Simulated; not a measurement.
# Zn2NaO6W, HSE06: a self-consistent calculation at fixed positions

Program: an electronic-structure code (development build), plane waves with its own PAW datasets. The cell is a known structure type with other elements put in, at an estimated volume. It was generated, and needn't be a real material.

## Input

Lengths are in Å, energies in eV and positions fractional. Keys for the starting density, mixing and convergence are left out.

```yaml
crystal:
  lattice:
    - [0.0, 3.673632, 3.673632]
    - [3.673632, 0.0, 3.673632]
    - [3.673632, 3.673632, 0.0]
  atoms:
    - { symbol: Zn, position: [0.25, 0.25, 0.25] }
    - { symbol: Zn, position: [0.75, 0.75, 0.75] }
    - { symbol: Na, position: [0.0, 0.0, 0.0] }
    - { symbol: O, position: [0.738, 0.262, 0.262] }
    - { symbol: O, position: [0.262, 0.738, 0.262] }
    - { symbol: O, position: [0.262, 0.738, 0.738] }
    - { symbol: O, position: [0.738, 0.262, 0.738] }
    - { symbol: O, position: [0.262, 0.262, 0.738] }
    - { symbol: O, position: [0.738, 0.738, 0.262] }
    - { symbol: W, position: [0.5, 0.5, 0.5] }
kpoints:
  mp_grid: { grid: [3, 3, 3], shift: [0, 0, 0] }
magnetization:
  spin_polarized: false
scf:
  occupations: { method: fermi_dirac }
hamiltonian:
  pseudopotentials: { kind: paw }
  xc: hse06
basis:
  ecutwfc: 420
```

## Result

The hybrid ran on the mesh above. Its free energy and density were then corrected to a 4×4×4 mesh, by adding the change that a PBE run showed between the two meshes.

- Free energy: -21902.5570 eV per cell, -2190.2557 eV per atom (its zero depends on the PAW datasets)
- Valence electrons: 83
- k-points at the start of the run: 4
- Spin: not polarised

Electrons near each atom are the smooth valence density's integral over a sphere (radii in Å: Zn 1.40, Na 1.40, O 0.95, W 1.40). The spheres may overlap, only waves up to 11 Å⁻¹ are summed, and the values aren't ionic charges.

| Atom | Electrons |
|---|---|
| Zn 1 | 10.53 |
| Zn 2 | 10.53 |
| Na 3 | 10.41 |
| O 4 | 5.90 |
| O 5 | 5.90 |
| O 6 | 5.90 |
| O 7 | 5.90 |
| O 8 | 5.90 |
| O 9 | 5.90 |
| W 10 | 16.08 |

Long-wave Fourier components of the smooth valence density, as its integral over the cell times exp(-iG·r), in electrons:

| h k l | d, Å | Re | Im |
|---|---|---|---|
| 0 0 1 | 4.242 | -4.30 | 0.00 |
| 0 1 0 | 4.242 | -4.30 | 0.00 |
| 1 0 0 | 4.242 | -4.30 | 0.00 |
| 1 1 1 | 4.242 | -4.30 | 0.00 |
| 0 1 1 | 3.674 | 8.01 | 0.00 |
| 1 0 1 | 3.674 | 8.01 | 0.00 |
| 1 1 0 | 3.674 | 8.01 | 0.00 |
| 0 1 -1 | 2.598 | 19.8 | 0.00 |
| 1 0 -1 | 2.598 | 19.8 | 0.00 |
| 1 1 2 | 2.598 | 19.8 | 0.00 |
| 1 2 1 | 2.598 | 19.8 | 0.00 |
| 1 -1 0 | 2.598 | 19.8 | 0.00 |
| 2 1 1 | 2.598 | 19.8 | 0.00 |
| 0 1 2 | 2.215 | 1.52 | 0.00 |

This state isn't known to be the ground state.
